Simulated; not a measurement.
# PIr2, PBEsol: a self-consistent calculation at fixed positions

Program: an electronic-structure code (development build), plane waves with its own PAW datasets. The cell is a known structure type with other elements put in, at an estimated volume. It was generated, and needn't be a real material.

## Input

Lengths are in Å, energies in eV and positions fractional. Keys for the starting density, mixing and convergence are left out.

```yaml
crystal:
  lattice:
    - [0.0, 2.82880105, 2.82880105]
    - [2.82880105, 0.0, 2.82880105]
    - [2.82880105, 2.82880105, 0.0]
  atoms:
    - { symbol: P, position: [0.0, 0.0, 0.0] }
    - { symbol: Ir, position: [0.25, 0.25, 0.25] }
    - { symbol: Ir, position: [0.75, 0.75, 0.75] }
kpoints:
  mp_grid: { grid: [6, 6, 6], shift: [0.0, 0.0, 0.0] }
magnetization:
  spin_polarized: false
scf:
  occupations: { method: gaussian, width: 0.0136 }
hamiltonian:
  pseudopotentials: { kind: paw }
  xc: pbesol
basis:
  ecutwfc: 420
```

## Result

- Free energy: -24339.2348 eV per cell, -8113.0783 eV per atom (its zero depends on the PAW datasets)
- Energy extrapolated to zero smearing: -24339.2346 eV per cell
- Valence electrons: 39
- k-points at the start of the run: 16
- Spin: not polarised

Electrons near each atom are the smooth valence density's integral over a sphere (radii in Å: P 1.39, Ir 1.40). The spheres may overlap, only waves up to 11 Å⁻¹ are summed, and the values aren't ionic charges.

| Atom | Electrons |
|---|---|
| P 1 | 5.41 |
| Ir 2 | 16.18 |
| Ir 3 | 16.18 |

Long-wave Fourier components of the smooth valence density, as its integral over the cell times exp(-iG·r), in electrons:

| h k l | d, Å | Re | Im |
|---|---|---|---|
| 0 0 1 | 3.266 | 2.00 | 0.00 |
| 0 1 0 | 3.266 | 2.00 | 0.00 |
| 1 0 0 | 3.266 | 2.00 | 0.00 |
| 1 1 1 | 3.266 | 2.00 | 0.00 |
| 0 1 1 | 2.829 | -17.2 | 0.00 |
| 1 0 1 | 2.829 | -17.2 | 0.00 |
| 1 1 0 | 2.829 | -17.2 | 0.00 |
| 0 1 -1 | 2.000 | 11.7 | 0.00 |
| 1 0 -1 | 2.000 | 11.7 | 0.00 |
| 1 1 2 | 2.000 | 11.7 | 0.00 |
| 1 2 1 | 2.000 | 11.7 | 0.00 |
| 1 -1 0 | 2.000 | 11.7 | 0.00 |
| 2 1 1 | 2.000 | 11.7 | 0.00 |
| 0 1 2 | 1.706 | -0.15 | 0.00 |

This state isn't known to be the ground state.
